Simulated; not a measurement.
# Bi4As2Al6Cl4, r2SCAN: a self-consistent calculation at fixed positions

Program: an electronic-structure code (development build), plane waves with its own PAW datasets. The cell is a known structure type with other elements put in, at an estimated volume. It was generated, and needn't be a real material.

## Input

Lengths are in Å, energies in eV and positions fractional. Keys for the starting density, mixing and convergence are left out.

```yaml
crystal:
  lattice:
    - [6.654805, 0.0, 0.0]
    - [0.0, 5.736006, 0.0]
    - [-0.116184, 0.0, 9.647215]
  atoms:
    - { symbol: Bi, position: [0.28878, 0.25, 0.44178] }
    - { symbol: Bi, position: [0.71122, 0.75, 0.55822] }
    - { symbol: Bi, position: [0.52952, 0.25, 0.8391] }
    - { symbol: Bi, position: [0.47048, 0.75, 0.1609] }
    - { symbol: As, position: [0.7734, 0.25, 0.3127] }
    - { symbol: As, position: [0.2266, 0.75, 0.6873] }
    - { symbol: Al, position: [0.7415, 0.25, 0.121] }
    - { symbol: Al, position: [0.2585, 0.75, 0.879] }
    - { symbol: Al, position: [0.5955, 0.0144, 0.3519] }
    - { symbol: Al, position: [0.4045, 0.5144, 0.6481] }
    - { symbol: Al, position: [0.4045, 0.9856, 0.6481] }
    - { symbol: Al, position: [0.5955, 0.4856, 0.3519] }
    - { symbol: Cl, position: [0.2403, 0.25, 0.0987] }
    - { symbol: Cl, position: [0.7597, 0.75, 0.9013] }
    - { symbol: Cl, position: [0.8862, 0.25, 0.6587] }
    - { symbol: Cl, position: [0.1138, 0.75, 0.3413] }
kpoints:
  mp_grid: { grid: [3, 3, 2], shift: [0.0, 0.0, 0.0] }
magnetization:
  spin_polarized: false
scf:
  occupations: { method: fermi_dirac, width: 0.1458 }
  lower_state_search: "off"
hamiltonian:
  pseudopotentials: { kind: paw }
  xc: r2scan
basis:
  ecutwfc: 500
```

## Result

- Free energy: -66931.0362 eV per cell, -4183.1898 eV per atom (its zero depends on the PAW datasets)
- Energy extrapolated to zero smearing: -66930.8824 eV per cell
- Valence electrons: 136
- k-points at the start of the run: 8
- Spin: not polarised

Electrons near each atom are the smooth valence density's integral over a sphere (radii in Å: Bi 1.40, As 1.40, Al 1.40, Cl 1.28). The spheres may overlap, only waves up to 11 Å⁻¹ are summed, and the values aren't ionic charges.

| Atom | Electrons |
|---|---|
| Bi 1 | 13.13 |
| Bi 2 | 13.13 |
| Bi 3 | 12.95 |
| Bi 4 | 12.95 |
| As 5 | 15.38 |
| As 6 | 15.38 |
| Al 7 | 2.69 |
| Al 8 | 2.69 |
| Al 9 | 3.46 |
| Al 10 | 3.46 |
| Al 11 | 3.46 |
| Al 12 | 3.46 |
| Cl 13 | 6.16 |
| Cl 14 | 6.16 |
| Cl 15 | 6.16 |
| Cl 16 | 6.16 |

Long-wave Fourier components of the smooth valence density, as its integral over the cell times exp(-iG·r), in electrons:

| h k l | d, Å | Re | Im |
|---|---|---|---|
| 0 0 1 | 9.647 | -21.2 | 0.00 |
| 1 0 0 | 6.654 | -24.7 | 0.00 |
| 1 0 -1 | 5.509 | -13.8 | 0.00 |
| 1 0 1 | 5.447 | -4.80 | 0.00 |
| 0 1 1 | 4.930 | -12.3 | 0.00 |
| 0 1 -1 | 4.930 | 12.3 | 0.00 |
| 0 0 2 | 4.824 | -13.6 | 0.00 |
| 1 1 0 | 4.345 | 6.68 | 0.00 |
| 1 -1 0 | 4.345 | -6.68 | 0.00 |
| 1 1 -1 | 3.973 | 13.5 | 0.00 |
| 1 -1 -1 | 3.973 | -13.5 | 0.00 |
| 1 1 1 | 3.950 | -10.5 | 0.00 |
| 1 -1 1 | 3.950 | 10.5 | 0.00 |
| 1 0 -2 | 3.928 | 11.4 | 0.00 |

This state isn't known to be the ground state.
